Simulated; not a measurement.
# NaAuSe2, a composed functional: a self-consistent calculation at fixed positions

Program: an electronic-structure code (development build), plane waves with its own PAW datasets. The cell is a known structure type with other elements put in, at an estimated volume. It was generated, and needn't be a real material.

## Input

Lengths are in Å, energies in eV and positions fractional. Keys for the starting density, mixing and convergence are left out.

```yaml
crystal:
  lattice:
    - [1.908923, 3.306345, 0.0]
    - [-1.908923, 3.306345, 0.0]
    - [0.0, -2.20423, 6.900284]
  atoms:
    - { symbol: Na, position: [0.5, 0.5, 0.5] }
    - { symbol: Au, position: [0.0, 0.0, 0.0] }
    - { symbol: Se, position: [0.2655, 0.2655, 0.7965] }
    - { symbol: Se, position: [0.7345, 0.7345, 0.2035] }
kpoints:
  mp_grid: { grid: [6, 6, 3], shift: [0.5, 0.5, 0.5] }
magnetization:
  spin_polarized: false
scf:
  occupations: { method: fermi_dirac }
  lower_state_search: "off"
hamiltonian:
  pseudopotentials: { kind: paw }
  xc: { exchange: r2scan, correlation: pbe }
basis:
  ecutwfc: 500
```

## Result

- Free energy: -25607.0353 eV per cell, -6401.7588 eV per atom (its zero depends on the PAW datasets)
- Energy extrapolated to zero smearing: -25606.9867 eV per cell
- Valence electrons: 60
- k-points at the start of the run: 33
- Spin: not polarised

Electrons near each atom are the smooth valence density's integral over a sphere (radii in Å: Na 1.40, Au 1.40, Se 1.40). The spheres may overlap, only waves up to 11 Å⁻¹ are summed, and the values aren't ionic charges.

| Atom | Electrons |
|---|---|
| Na 1 | 8.27 |
| Au 2 | 17.91 |
| Se 3 | 15.11 |
| Se 4 | 15.11 |

Long-wave Fourier components of the smooth valence density, as the integral over the cell of the density times exp(-iG·r), in electrons:

| h k l | d, Å | Re | Im |
|---|---|---|---|
| 0 0 1 | 6.900 | 17.4 | 0.00 |
| 0 0 2 | 3.450 | 0.27 | 0.00 |
| 0 1 0 | 3.265 | 3.44 | 0.00 |
| 1 1 -1 | 3.265 | 3.44 | 0.00 |
| 1 0 0 | 3.265 | 3.44 | 0.00 |
| 0 1 -1 | 3.150 | -3.09 | 0.00 |
| 1 1 0 | 3.150 | -3.13 | 0.00 |
| 1 0 -1 | 3.150 | -3.09 | 0.00 |
| 0 1 1 | 2.786 | 36.5 | 0.00 |
| 1 1 -2 | 2.786 | 36.5 | 0.00 |
| 1 0 1 | 2.786 | 36.5 | 0.00 |
| 0 1 -2 | 2.584 | -5.25 | 0.00 |
| 1 0 -2 | 2.584 | -5.25 | 0.00 |
| 1 1 1 | 2.584 | -5.25 | 0.00 |

This state isn't known to be the ground state.
